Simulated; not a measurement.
# PdI2Cs2Br4, LDA with spin-orbit coupling: a self-consistent calculation at fixed positions

Program: an electronic-structure code (development build), plane waves with its own PAW datasets. The cell matches entry 1535198 of the Crystallography Open Database, at 0.986 times its volume per atom.

## Input

Lengths are in Å, energies in eV and positions fractional. Keys for the starting density, mixing and convergence are left out.

```yaml
crystal:
  lattice:
    - [-4.224738, 4.224738, 4.521181]
    - [4.224738, -4.224738, 4.521181]
    - [4.224738, 4.224738, -4.521181]
  atoms:
    - { symbol: Pd, position: [0.0, 0.0, 0.0] }
    - { symbol: I, position: [0.34815, 0.34815, 0.0] }
    - { symbol: I, position: [0.65185, 0.65185, 0.0] }
    - { symbol: Cs, position: [0.75, 0.25, 0.5] }
    - { symbol: Cs, position: [0.25, 0.75, 0.5] }
    - { symbol: Br, position: [0.20356, 0.20356, 0.40712] }
    - { symbol: Br, position: [0.20356, 0.79644, 0.0] }
    - { symbol: Br, position: [0.79644, 0.79644, 0.59288] }
    - { symbol: Br, position: [0.79644, 0.20356, 0.0] }
kpoints:
  mp_grid: { grid: [3, 3, 3], shift: [0.0, 0.0, 0.0] }
magnetization:
  noncollinear: true
  spin_orbit: true
scf:
  occupations: { method: fermi_dirac, width: 0.0614 }
hamiltonian:
  pseudopotentials: { kind: paw_fr }
  xc: lda
basis:
  ecutwfc: 420
```

## Result

- Free energy: -43367.5550 eV per cell, -4818.6172 eV per atom (its zero depends on the PAW datasets)
- Energy extrapolated to zero smearing: -43367.5547 eV per cell
- Valence electrons: 98
- k-points at the start of the run: 27 (the crystal's symmetry wasn't imposed)
- Spin: spinor wavefunctions, with every site's spin moment under 0.01 μB

Electrons near each atom are the smooth valence density's integral over a sphere (radii in Å: Pd 1.40, I 1.40, Cs 1.40, Br 1.40). The spheres may overlap, only waves up to 11 Å⁻¹ are summed, and the values aren't ionic charges.

| Atom | Electrons |
|---|---|
| Pd 1 | 17.37 |
| I 2 | 15.02 |
| I 3 | 15.02 |
| Cs 4 | 6.66 |
| Cs 5 | 6.66 |
| Br 6 | 6.07 |
| Br 7 | 6.07 |
| Br 8 | 6.07 |
| Br 9 | 6.07 |

Long-wave Fourier components of the smooth valence density, as its integral over the cell times exp(-iG·r), in electrons:

| h k l | d, Å | Re | Im |
|---|---|---|---|
| 0 1 0 | 6.174 | 5.55 | 0.00 |
| 0 1 -1 | 6.174 | 5.55 | 0.00 |
| 1 0 0 | 6.174 | 5.55 | 0.00 |
| 1 0 -1 | 6.174 | 5.55 | 0.00 |
| 0 0 1 | 5.975 | 33.9 | 0.00 |
| 1 -1 0 | 5.975 | 33.9 | 0.00 |
| 1 1 -1 | 4.521 | 14.1 | 0.00 |
| 1 -1 1 | 4.225 | 34.3 | 0.00 |
| 1 -1 -1 | 4.225 | 34.3 | 0.00 |
| 0 2 -1 | 3.605 | 14.7 | 0.00 |
| 1 1 0 | 3.605 | 14.7 | 0.00 |
| 1 1 -2 | 3.605 | 14.7 | 0.00 |
| 2 0 -1 | 3.605 | 14.7 | 0.00 |
| 0 1 1 | 3.486 | -3.80 | 0.00 |

This state isn't known to be the ground state.
